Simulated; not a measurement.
# Ge4Rh8, PBE: a self-consistent calculation at fixed positions

Program: an electronic-structure code (development build), plane waves with its own PAW datasets. The cell is strained, with displaced atoms. It was generated, and needn't be a real material.

## Input

Lengths are in Å, energies in eV and positions fractional. Keys for the starting density, mixing and convergence are left out.

```yaml
crystal:
  lattice:
    - [7.469845, -0.124737, 0.049077]
    - [-0.08964, 5.675042, -0.168359]
    - [0.025932, -0.123793, 3.974811]
  atoms:
    - { symbol: Ge, position: [0.606842, 0.669048, 0.283631] }
    - { symbol: Ge, position: [0.382062, 0.26406, 0.74392] }
    - { symbol: Ge, position: [0.135648, 0.816568, 0.734028] }
    - { symbol: Ge, position: [0.888376, 0.240209, 0.355852] }
    - { symbol: Rh, position: [0.1801, 0.035595, 0.26201] }
    - { symbol: Rh, position: [0.776138, 0.96359, 0.786173] }
    - { symbol: Rh, position: [0.694564, 0.445594, 0.722957] }
    - { symbol: Rh, position: [0.286239, 0.560982, 0.246204] }
    - { symbol: Rh, position: [0.585813, 0.107495, 0.213389] }
    - { symbol: Rh, position: [0.413887, 0.80425, 0.684374] }
    - { symbol: Rh, position: [0.0581, 0.327636, 0.754949] }
    - { symbol: Rh, position: [0.933907, 0.693262, 0.266155] }
kpoints:
  mp_grid: { grid: [3, 3, 5], shift: [0.5, 0.5, 0.0] }
magnetization:
  spin_polarized: false
scf:
  occupations: { method: fermi_dirac }
  lower_state_search: "off"
hamiltonian:
  pseudopotentials: { kind: paw }
  xc: pbe
basis:
  ecutwfc: 420
```

## Result

- Free energy: -68403.1339 eV per cell, -5700.2612 eV per atom (its zero depends on the PAW datasets)
- Energy extrapolated to zero smearing: -68402.9782 eV per cell
- Valence electrons: 192
- k-points at the start of the run: 23
- Spin: not polarised

Electrons near each atom are the smooth valence density's integral over a sphere (radii in Å: Ge 1.40, Rh 1.40). The spheres may overlap, only waves up to 11 Å⁻¹ are summed, and the values aren't ionic charges.

| Atom | Electrons |
|---|---|
| Ge 1 | 13.64 |
| Ge 2 | 13.16 |
| Ge 3 | 13.93 |
| Ge 4 | 13.96 |
| Rh 5 | 16.57 |
| Rh 6 | 16.41 |
| Rh 7 | 16.55 |
| Rh 8 | 16.50 |
| Rh 9 | 16.54 |
| Rh 10 | 16.94 |
| Rh 11 | 16.67 |
| Rh 12 | 16.44 |

Long-wave Fourier components of the smooth valence density, as its integral over the cell times exp(-iG·r), in electrons:

| h k l | d, Å | Re | Im |
|---|---|---|---|
| 1 0 0 | 7.467 | 1.18 | -0.64 |
| 0 1 0 | 5.665 | 4.23 | 3.59 |
| 1 -1 0 | 4.584 | -5.99 | 3.88 |
| 1 1 0 | 4.445 | 6.85 | -6.03 |
| 0 0 1 | 3.969 | -13.8 | 1.37 |
| 2 0 0 | 3.733 | -7.31 | -6.99 |
| 1 0 1 | 3.522 | 0.18 | -2.67 |
| 1 0 -1 | 3.488 | -4.08 | 2.81 |
| 0 1 -1 | 3.347 | -4.32 | -2.65 |
| 2 -1 0 | 3.164 | -2.38 | -3.87 |
| 0 1 1 | 3.162 | 12.5 | -1.26 |
| 1 -1 1 | 3.087 | 1.92 | -2.37 |
| 2 1 0 | 3.072 | -1.68 | -8.06 |
| 1 1 -1 | 3.022 | -12.0 | 14.0 |

This state isn't known to be the ground state.
